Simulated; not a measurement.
# DyMg, PBE: a self-consistent calculation at fixed positions

Program: an electronic-structure code (development build), plane waves with its own PAW datasets. The cell is a known structure type with other elements put in, then strained and with its atoms displaced. It was generated, and needn't be a real material.

## Input

Lengths are in Å, energies in eV and positions fractional. Keys for the starting density, mixing and convergence are left out.

```yaml
crystal:
  lattice:
    - [3.562013, 0.019846, -0.016144]
    - [0.019846, 3.54224, 0.011686]
    - [-0.016144, 0.011686, 3.568426]
  atoms:
    - { symbol: Dy, position: [0.970187, 0.027404, 0.989834] }
    - { symbol: Mg, position: [0.478068, 0.46207, 0.490187] }
kpoints:
  mp_grid: { grid: [5, 5, 5], shift: [0.0, 0.0, 0.5] }
magnetization:
  spin_polarized: false
scf:
  occupations: { method: fermi_dirac }
  lower_state_search: "off"
hamiltonian:
  pseudopotentials: { kind: paw }
  xc: pbe
basis:
  ecutwfc: 420
```

## Result

- Free energy: -12525.3637 eV per cell, -6262.6819 eV per atom (its zero depends on the PAW datasets)
- Energy extrapolated to zero smearing: -12524.9972 eV per cell
- Valence electrons: 30
- k-points at the start of the run: 63
- Spin: not polarised

Electrons near each atom are the smooth valence density's integral over a sphere (radii in Å: Dy 1.40, Mg 1.40). The spheres may overlap, only waves up to 11 Å⁻¹ are summed, and the values aren't ionic charges.

| Atom | Electrons |
|---|---|
| Dy 1 | 18.03 |
| Mg 2 | 9.17 |

Long-wave Fourier components of the smooth valence density, as the integral over the cell of the density times exp(-iG·r), in electrons:

| h k l | d, Å | Re | Im |
|---|---|---|---|
| 0 0 1 | 3.568 | 6.44 | 0.43 |
| 1 0 0 | 3.562 | 6.27 | 1.58 |
| 0 1 0 | 3.542 | 6.43 | -4.24 |
| 1 0 -1 | 2.532 | 17.5 | 1.86 |
| 1 1 0 | 2.526 | 17.1 | 2.56 |
| 0 1 1 | 2.522 | 17.2 | 0.73 |
| 1 0 1 | 2.509 | 17.0 | 4.02 |
| 0 1 -1 | 2.506 | 17.1 | -1.43 |
| 1 -1 0 | 2.498 | 16.7 | 3.21 |
| 1 1 -1 | 2.063 | 3.55 | -2.24 |
| 1 1 1 | 2.060 | 3.78 | -1.75 |
| 1 -1 -1 | 2.057 | 2.93 | 3.58 |
| 1 -1 1 | 2.036 | 2.38 | 3.90 |
| 0 0 2 | 1.784 | 12.7 | 1.61 |

This state isn't known to be the ground state. Spin polarisation was switched off, and a magnetic state may lie much lower.
